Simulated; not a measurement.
# Cl2Y3Sn5Co2, r2SCAN with spin-orbit coupling: a self-consistent calculation at fixed positions

Program: an electronic-structure code (development build), plane waves with its own PAW datasets. The cell is a known structure type with other elements put in, then strained and with its atoms displaced. It was generated, and needn't be a real material.

## Input

Lengths are in Å, energies in eV and positions fractional. Keys for the starting density, mixing and convergence are left out.

```yaml
crystal:
  lattice:
    - [-0.004844, 4.402903, 0.030873]
    - [4.447823, -0.004844, 0.00776]
    - [2.197679, 2.104303, -13.430084]
  atoms:
    - { symbol: Cl, position: [0.298252, 0.292607, 0.410757] }
    - { symbol: Cl, position: [0.714469, 0.698018, 0.59219] }
    - { symbol: "Y", position: [0.151931, 0.142148, 0.690554] }
    - { symbol: "Y", position: [0.839718, 0.850881, 0.315646] }
    - { symbol: "Y", position: [0.008016, 0.009891, 0.99959] }
    - { symbol: Sn, position: [0.498338, 0.497399, 0.997461] }
    - { symbol: Sn, position: [0.092393, 0.576276, 0.819687] }
    - { symbol: Sn, position: [0.606375, 0.094375, 0.817176] }
    - { symbol: Sn, position: [0.909015, 0.408688, 0.180297] }
    - { symbol: Sn, position: [0.403271, 0.919648, 0.182641] }
    - { symbol: Co, position: [0.429807, 0.411403, 0.160456] }
    - { symbol: Co, position: [0.591836, 0.579253, 0.843393] }
kpoints:
  mp_grid: { grid: [4, 4, 2], shift: [0.0, 0.0, 0.5] }
magnetization:
  noncollinear: true
  spin_orbit: true
scf:
  occupations: { method: fermi_dirac, width: 0.0619 }
hamiltonian:
  pseudopotentials: { kind: paw_fr }
  xc: r2scan
basis:
  ecutwfc: 500
```

## Result

- Free energy: -54133.0870 eV per cell, -4511.0906 eV per atom (its zero depends on the PAW datasets)
- Energy extrapolated to zero smearing: -54133.0391 eV per cell
- Valence electrons: 151
- k-points at the start of the run: 16
- Spin: spinor wavefunctions, with every site's spin moment under 0.01 μB

Electrons near each atom are the smooth valence density's integral over a sphere (radii in Å: Cl 1.28, Y 1.40, Sn 1.40, Co 1.39). The spheres may overlap, only waves up to 11 Å⁻¹ are summed, and the values aren't ionic charges.

| Atom | Electrons |
|---|---|
| Cl 1 | 6.16 |
| Cl 2 | 6.16 |
| Y 3 | 9.00 |
| Y 4 | 8.93 |
| Y 5 | 8.97 |
| Sn 6 | 12.98 |
| Sn 7 | 12.88 |
| Sn 8 | 12.85 |
| Sn 9 | 12.87 |
| Sn 10 | 12.86 |
| Co 11 | 18.07 |
| Co 12 | 18.20 |

Long-wave Fourier components of the smooth valence density, as its integral over the cell times exp(-iG·r), in electrons:

| h k l | d, Å | Re | Im |
|---|---|---|---|
| 0 0 1 | 13.448 | 45.4 | 0.30 |
| 0 0 2 | 6.724 | -31.6 | 1.13 |
| 0 0 3 | 4.483 | -37.2 | 0.76 |
| 0 1 0 | 4.391 | -23.0 | -2.96 |
| 0 1 1 | 4.386 | -24.9 | -2.85 |
| 1 0 0 | 4.354 | -22.7 | 2.01 |
| 1 0 1 | 4.335 | -24.6 | 2.15 |
| 0 1 -1 | 3.990 | -11.0 | -0.59 |
| 0 1 2 | 3.979 | -12.6 | -0.27 |
| 1 0 -1 | 3.974 | -9.67 | -1.18 |
| 1 0 2 | 3.930 | -12.1 | -0.80 |
| 0 1 -2 | 3.434 | 11.6 | 2.20 |
| 1 0 -2 | 3.431 | 12.8 | -1.25 |
| 0 1 3 | 3.422 | 12.4 | 0.38 |

This state isn't known to be the ground state.
